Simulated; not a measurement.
# Pb2Sb2O4Mo2, r2SCAN: a self-consistent calculation at fixed positions

Program: an electronic-structure code (development build), plane waves with its own PAW datasets. The cell is a known structure type with other elements put in, at an estimated volume. It was generated, and needn't be a real material.

## Input

Lengths are in Å, energies in eV and positions fractional. Keys for the starting density, mixing and convergence are left out.

```yaml
crystal:
  lattice:
    - [5.42966149, 0.0, 0.0]
    - [2.71483125, -5.93309024, 0.0]
    - [0.0, 0.0, -5.27945709]
  atoms:
    - { symbol: Pb, position: [0.3812, 0.2376, 0.75] }
    - { symbol: Pb, position: [0.6188, 0.7624, 0.25] }
    - { symbol: Sb, position: [0.0795, 0.841, 0.75] }
    - { symbol: Sb, position: [0.9205, 0.159, 0.25] }
    - { symbol: O, position: [0.2183, 0.0, 0.0] }
    - { symbol: O, position: [0.7817, 0.0, 0.5] }
    - { symbol: O, position: [0.7817, 0.0, 0.0] }
    - { symbol: O, position: [0.2183, 0.0, 0.5] }
    - { symbol: Mo, position: [0.7458, 0.5084, 0.75] }
    - { symbol: Mo, position: [0.2542, 0.4916, 0.25] }
  symmetry: { detect: false, time_reversal: true }
kpoints:
  mp_grid: { grid: [4, 3, 4], shift: [0.0, 0.0, 0.0] }
magnetization:
  spin_polarized: true
scf:
  occupations: { method: fermi_dirac }
  lower_state_search: "off"
hamiltonian:
  pseudopotentials: { kind: paw }
  xc: r2scan
basis:
  ecutwfc: 500
```

## Result

- Free energy: -49038.8574 eV per cell, -4903.8857 eV per atom (its zero depends on the PAW datasets)
- Energy extrapolated to zero smearing: -49038.7848 eV per cell
- Valence electrons: 110
- k-points at the start of the run: 26
- Spin: collinear
- Total spin moment of the cell: about 0.0 μB

Electrons near each atom are the smooth valence density's integral over a sphere (radii in Å: Pb 1.40, Sb 1.40, O 0.95, Mo 1.40). The spheres may overlap, only waves up to 11 Å⁻¹ are summed, and the values aren't ionic charges. The spin moments are the program's own, from other spheres that don't overlap.

| Atom | Electrons | Spin moment, μB |
|---|---|---|
| Pb 1 | 12.00 | -0.02 |
| Pb 2 | 12.00 | 0.02 |
| Sb 3 | 13.58 | 0.00 |
| Sb 4 | 13.58 | 0.00 |
| O 5 | 5.82 | 0.00 |
| O 6 | 5.82 | 0.00 |
| O 7 | 5.82 | 0.00 |
| O 8 | 5.82 | 0.00 |
| Mo 9 | 12.32 | -3.22 |
| Mo 10 | 12.32 | 3.22 |

Long-wave Fourier components of the smooth valence density, as its integral over the cell times exp(-iG·r), in electrons:

| h k l | d, Å | Re | Im |
|---|---|---|---|
| 0 1 0 | 5.933 | 14.0 | 0.00 |
| 1 1 0 | 4.937 | 8.67 | 0.00 |
| 1 0 0 | 4.937 | 8.67 | 0.00 |
| 0 1 1 | 3.944 | -0.15 | 0.00 |
| 0 1 -1 | 3.944 | 0.15 | 0.00 |
| 1 1 1 | 3.606 | -3.60 | 0.00 |
| 1 1 -1 | 3.606 | 3.60 | 0.00 |
| 1 0 1 | 3.606 | 3.60 | 0.00 |
| 1 0 -1 | 3.606 | -3.60 | 0.00 |
| 1 2 0 | 3.197 | 16.1 | 0.00 |
| 1 -1 0 | 3.197 | 16.1 | 0.00 |
| 0 2 0 | 2.966 | 11.1 | 0.00 |
| 1 2 1 | 2.735 | -40.8 | 0.00 |
| 1 2 -1 | 2.735 | 40.8 | 0.00 |

This state isn't known to be the ground state.
